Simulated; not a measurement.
# O6Li7Sb, PBE: a self-consistent calculation at fixed positions

Program: an electronic-structure code (development build), plane waves with its own PAW datasets. The cell matches entry 7221349 of the Crystallography Open Database, at 1.003 times its volume per atom.

## Input

Lengths are in Å, energies in eV and positions fractional. Keys for the starting density, mixing and convergence are left out.

```yaml
crystal:
  lattice:
    - [5.397943, 0.0, 0.0]
    - [-2.698972, 4.674761, 0.0]
    - [0.0, -3.116504, 5.032609]
  atoms:
    - { symbol: O, position: [0.402, 0.194, 0.246] }
    - { symbol: O, position: [0.052, 0.454, 0.246] }
    - { symbol: O, position: [0.792, 0.844, 0.246] }
    - { symbol: Li, position: [0.44, 0.58, 0.33] }
    - { symbol: Li, position: [0.75, 0.19, 0.33] }
    - { symbol: Li, position: [0.14, 0.89, 0.33] }
    - { symbol: O, position: [0.888, 0.516, 0.754] }
    - { symbol: O, position: [0.238, 0.126, 0.754] }
    - { symbol: O, position: [0.628, 0.866, 0.754] }
    - { symbol: Li, position: [0.53, 0.45, 0.67] }
    - { symbol: Li, position: [0.22, 0.75, 0.67] }
    - { symbol: Li, position: [0.92, 0.14, 0.67] }
    - { symbol: Li, position: [0.67, 0.34, 0.01] }
    - { symbol: Sb, position: [0.0, 0.0, 0.0] }
kpoints:
  mp_grid: { grid: [4, 5, 4], shift: [0.5, 0.0, 0.0] }
magnetization:
  spin_polarized: false
scf:
  occupations: { method: fermi_dirac }
  lower_state_search: "off"
hamiltonian:
  pseudopotentials: { kind: paw }
  xc: pbe
basis:
  ecutwfc: 420
```

## Result

- Free energy: -11331.6570 eV per cell, -809.4041 eV per atom (its zero depends on the PAW datasets)
- Energy extrapolated to zero smearing: -11331.6570 eV per cell
- Valence electrons: 72
- k-points at the start of the run: 40
- Spin: not polarised

Electrons near each atom are the smooth valence density's integral over a sphere (radii in Å: O 0.95, Li 1.40, Sb 1.40). The spheres may overlap, only waves up to 11 Å⁻¹ are summed, and the values aren't ionic charges.

| Atom | Electrons |
|---|---|
| O 1 | 5.74 |
| O 2 | 5.74 |
| O 3 | 5.74 |
| Li 4 | 4.27 |
| Li 5 | 4.27 |
| Li 6 | 4.27 |
| O 7 | 5.74 |
| O 8 | 5.74 |
| O 9 | 5.74 |
| Li 10 | 4.28 |
| Li 11 | 4.28 |
| Li 12 | 4.28 |
| Li 13 | 3.30 |
| Sb 14 | 13.67 |

Long-wave Fourier components of the smooth valence density, as the integral over the cell of the density times exp(-iG·r), in electrons:

| h k l | d, Å | Re | Im |
|---|---|---|---|
| 0 0 1 | 5.033 | 8.16 | -0.13 |
| 0 1 -1 | 4.466 | 12.5 | -3.36 |
| 1 -1 0 | 4.466 | 12.5 | -3.35 |
| 1 0 0 | 4.466 | 12.5 | 3.36 |
| 0 1 0 | 3.974 | 10.8 | -2.92 |
| 1 0 -1 | 3.974 | 10.8 | 2.92 |
| 1 -1 1 | 3.974 | 10.8 | -2.92 |
| 0 1 -2 | 2.937 | 6.80 | -1.58 |
| 1 0 1 | 2.937 | 6.80 | 1.58 |
| 1 -1 -1 | 2.937 | 6.80 | -1.58 |
| 1 -2 1 | 2.699 | -7.45 | 0.00 |
| 2 -1 0 | 2.699 | -7.45 | 0.00 |
| 1 1 -1 | 2.699 | -7.45 | 0.00 |
| 0 1 1 | 2.536 | 4.86 | -0.65 |

This state isn't known to be the ground state.
